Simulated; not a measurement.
# AuLu, HSE06 with spin-orbit coupling: a self-consistent calculation at fixed positions

Program: an electronic-structure code (development build), plane waves with its own PAW datasets. The cell is strained, with displaced atoms. It was generated, and needn't be a real material.

## Input

Lengths are in Å, energies in eV and positions fractional. Keys for the starting density, mixing and convergence are left out.

```yaml
crystal:
  lattice:
    - [3.515607, 0.030005, -0.010346]
    - [0.030005, 3.49977, -0.002408]
    - [-0.010346, -0.002408, 3.572333]
  atoms:
    - { symbol: Au, position: [0.040259, 0.040408, 0.999749] }
    - { symbol: Lu, position: [0.484387, 0.504023, 0.426965] }
kpoints:
  mp_grid: { grid: [3, 3, 3], shift: [0, 0, 0] }
magnetization:
  noncollinear: true
  spin_orbit: true
scf:
  occupations: { method: gaussian, width: 0.0332 }
hamiltonian:
  pseudopotentials: { kind: paw_fr }
  xc: hse06
basis:
  ecutwfc: 420
```

## Result

The hybrid ran on the mesh above. Its free energy and density were then corrected to a 5×5×5 mesh, by adding the change that a PBE run showed between the two meshes.

- Free energy: -27900.7390 eV per cell, -13950.3695 eV per atom (its zero depends on the PAW datasets)
- Valence electrons: 44
- k-points at the start of the run: 14
- Spin: spinor wavefunctions, with every site's spin moment under 0.01 μB

Electrons near each atom are the smooth valence density's integral over a sphere (radii in Å: Au 1.40, Lu 1.40). The spheres may overlap, only waves up to 11 Å⁻¹ are summed, and the values aren't ionic charges.

| Atom | Electrons |
|---|---|
| Au 1 | 17.99 |
| Lu 2 | 22.85 |

Long-wave Fourier components of the smooth valence density, as its integral over the cell times exp(-iG·r), in electrons:

| h k l | d, Å | Re | Im |
|---|---|---|---|
| 0 0 1 | 3.572 | -3.38 | -8.34 |
| 1 0 0 | 3.515 | -5.66 | -5.19 |
| 0 1 0 | 3.499 | -5.75 | -2.88 |
| 1 0 -1 | 2.513 | 23.7 | -7.84 |
| 1 1 0 | 2.502 | 23.6 | -3.60 |
| 0 1 -1 | 2.501 | 22.8 | -9.52 |
| 1 0 1 | 2.498 | 22.2 | 5.60 |
| 0 1 1 | 2.498 | 23.1 | 3.96 |
| 1 -1 0 | 2.459 | 24.4 | 1.86 |
| 1 1 -1 | 2.054 | -5.68 | 1.35 |
| 1 1 1 | 2.044 | -4.86 | -10.0 |
| 1 -1 -1 | 2.029 | -4.99 | 4.21 |
| 1 -1 1 | 2.023 | -3.61 | -7.00 |
| 0 0 2 | 1.786 | 12.4 | 8.76 |

This state isn't known to be the ground state.
